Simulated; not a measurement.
# As4Pr2Ni8, PBE: a self-consistent calculation at fixed positions

Program: an electronic-structure code (development build), plane waves with its own PAW datasets. The cell is a known structure type with other elements put in, then strained and with its atoms displaced. It was generated, and needn't be a real material.

## Input

Lengths are in Å, energies in eV and positions fractional. Keys for the starting density, mixing and convergence are left out.

```yaml
crystal:
  lattice:
    - [7.409578, -0.064699, -0.115226]
    - [-0.064699, 7.313592, -0.123789]
    - [-0.059995, -0.064454, 3.931561]
  atoms:
    - { symbol: As, position: [0.21797, 0.788904, 0.011797] }
    - { symbol: As, position: [0.713454, 0.714581, 0.495348] }
    - { symbol: As, position: [0.783353, 0.211036, 0.005438] }
    - { symbol: As, position: [0.28284, 0.284759, 0.508251] }
    - { symbol: Pr, position: [0.99855, 0.000381, 0.498664] }
    - { symbol: Pr, position: [0.507936, 0.49967, 0.003719] }
    - { symbol: Ni, position: [0.350672, 0.088976, 0.001351] }
    - { symbol: Ni, position: [0.40606, 0.844652, 0.505489] }
    - { symbol: Ni, position: [0.654194, 0.912342, 0.997815] }
    - { symbol: Ni, position: [0.590944, 0.15178, 0.494446] }
    - { symbol: Ni, position: [0.848569, 0.411402, 0.487182] }
    - { symbol: Ni, position: [0.910657, 0.648686, 0.996545] }
    - { symbol: Ni, position: [0.160154, 0.596624, 0.490778] }
    - { symbol: Ni, position: [0.09582, 0.350063, 0.002373] }
kpoints:
  mp_grid: { grid: [3, 3, 5], shift: [0.5, 0.0, 0.5] }
magnetization:
  spin_polarized: false
scf:
  occupations: { method: fermi_dirac }
  lower_state_search: "off"
hamiltonian:
  pseudopotentials: { kind: paw }
  xc: pbe
basis:
  ecutwfc: 420
```

## Result

- Free energy: -80018.8789 eV per cell, -5715.6342 eV per atom (its zero depends on the PAW datasets)
- Energy extrapolated to zero smearing: -80018.3735 eV per cell
- Valence electrons: 230
- k-points at the start of the run: 23
- Spin: not polarised

Electrons near each atom are the smooth valence density's integral over a sphere (radii in Å: As 1.40, Pr 1.40, Ni 1.38). The spheres may overlap, only waves up to 11 Å⁻¹ are summed, and the values aren't ionic charges.

| Atom | Electrons |
|---|---|
| As 1 | 14.42 |
| As 2 | 14.42 |
| As 3 | 14.41 |
| As 4 | 14.40 |
| Pr 5 | 10.48 |
| Pr 6 | 10.51 |
| Ni 7 | 17.73 |
| Ni 8 | 17.74 |
| Ni 9 | 17.74 |
| Ni 10 | 17.70 |
| Ni 11 | 17.69 |
| Ni 12 | 17.68 |
| Ni 13 | 17.71 |
| Ni 14 | 17.68 |

Long-wave Fourier components of the smooth valence density, as its integral over the cell times exp(-iG·r), in electrons:

| h k l | d, Å | Re | Im |
|---|---|---|---|
| 1 0 0 | 7.406 | -1.07 | -0.51 |
| 0 1 0 | 7.310 | 0.41 | 0.68 |
| 1 -1 0 | 5.251 | -42.3 | 0.14 |
| 1 1 0 | 5.155 | -40.2 | 0.27 |
| 0 0 1 | 3.929 | 0.05 | -3.18 |
| 2 0 0 | 3.703 | -24.3 | -0.25 |
| 0 2 0 | 3.655 | -20.4 | -1.11 |
| 1 0 -1 | 3.516 | 10.6 | 2.06 |
| 0 1 -1 | 3.510 | 12.0 | -2.46 |
| 1 0 1 | 3.426 | 12.1 | -0.47 |
| 0 1 1 | 3.413 | 11.7 | 0.43 |
| 2 -1 0 | 3.328 | -2.84 | 1.12 |
| 1 -2 0 | 3.302 | -5.20 | 1.72 |
| 2 1 0 | 3.279 | 3.28 | -0.49 |

This state isn't known to be the ground state.
